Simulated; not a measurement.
# Zn2S4W4, RPBE: a self-consistent calculation at fixed positions

Program: an electronic-structure code (development build), plane waves with its own PAW datasets. The cell is a known structure type with other elements put in, then strained and with its atoms displaced. It was generated, and needn't be a real material.

## Input

Lengths are in Å, energies in eV and positions fractional. Keys for the starting density, mixing and convergence are left out.

```yaml
crystal:
  lattice:
    - [6.582927, 0.161033, 0.12894]
    - [0.161033, 6.791517, 0.14144]
    - [0.07042, 0.077247, 3.696684]
  atoms:
    - { symbol: Zn, position: [0.988299, 0.998331, 0.976403] }
    - { symbol: Zn, position: [0.498265, 0.49098, 0.017696] }
    - { symbol: S, position: [0.395257, 0.896394, 0.957282] }
    - { symbol: S, position: [0.09029, 0.407102, 0.953309] }
    - { symbol: S, position: [0.619871, 0.097151, 0.0045] }
    - { symbol: S, position: [0.921601, 0.651023, 0.000687] }
    - { symbol: W, position: [0.181451, 0.68669, 0.50715] }
    - { symbol: W, position: [0.323381, 0.199692, 0.535393] }
    - { symbol: W, position: [0.815891, 0.333081, 0.515348] }
    - { symbol: W, position: [0.673403, 0.805562, 0.495116] }
kpoints:
  mp_grid: { grid: [3, 3, 5], shift: [0.0, 0.5, 0.0] }
magnetization:
  spin_polarized: false
scf:
  occupations: { method: fermi_dirac }
  lower_state_search: "off"
hamiltonian:
  pseudopotentials: { kind: paw }
  xc: rpbe
basis:
  ecutwfc: 420
```

## Result

- Free energy: -51848.7695 eV per cell, -5184.8770 eV per atom (its zero depends on the PAW datasets)
- Energy extrapolated to zero smearing: -51848.6168 eV per cell
- Valence electrons: 104
- k-points at the start of the run: 23
- Spin: not polarised

Electrons near each atom are the smooth valence density's integral over a sphere (radii in Å: Zn 1.40, S 1.32, W 1.40). The spheres may overlap, only waves up to 11 Å⁻¹ are summed, and the values aren't ionic charges.

| Atom | Electrons |
|---|---|
| Zn 1 | 11.27 |
| Zn 2 | 11.21 |
| S 3 | 5.70 |
| S 4 | 5.86 |
| S 5 | 5.66 |
| S 6 | 5.94 |
| W 7 | 12.26 |
| W 8 | 12.13 |
| W 9 | 12.09 |
| W 10 | 12.21 |

Long-wave Fourier components of the smooth valence density, as its integral over the cell times exp(-iG·r), in electrons:

| h k l | d, Å | Re | Im |
|---|---|---|---|
| 0 1 0 | 6.781 | -1.86 | 1.50 |
| 1 0 0 | 6.574 | -0.09 | 0.69 |
| 1 1 0 | 4.835 | 2.84 | 2.80 |
| 1 -1 0 | 4.613 | 3.54 | -0.68 |
| 0 0 1 | 3.692 | -3.77 | 5.21 |
| 0 2 0 | 3.391 | -2.96 | 2.85 |
| 0 1 1 | 3.299 | 4.70 | 1.94 |
| 2 0 0 | 3.287 | 1.35 | 0.75 |
| 1 0 1 | 3.272 | 3.49 | 2.80 |
| 0 1 -1 | 3.189 | 0.30 | -2.18 |
| 1 0 -1 | 3.169 | -1.16 | -1.64 |
| 1 2 0 | 3.073 | -12.7 | 0.32 |
| 1 1 1 | 3.017 | 16.6 | 1.53 |
| 2 1 0 | 3.014 | 15.3 | 1.48 |

This state isn't known to be the ground state.
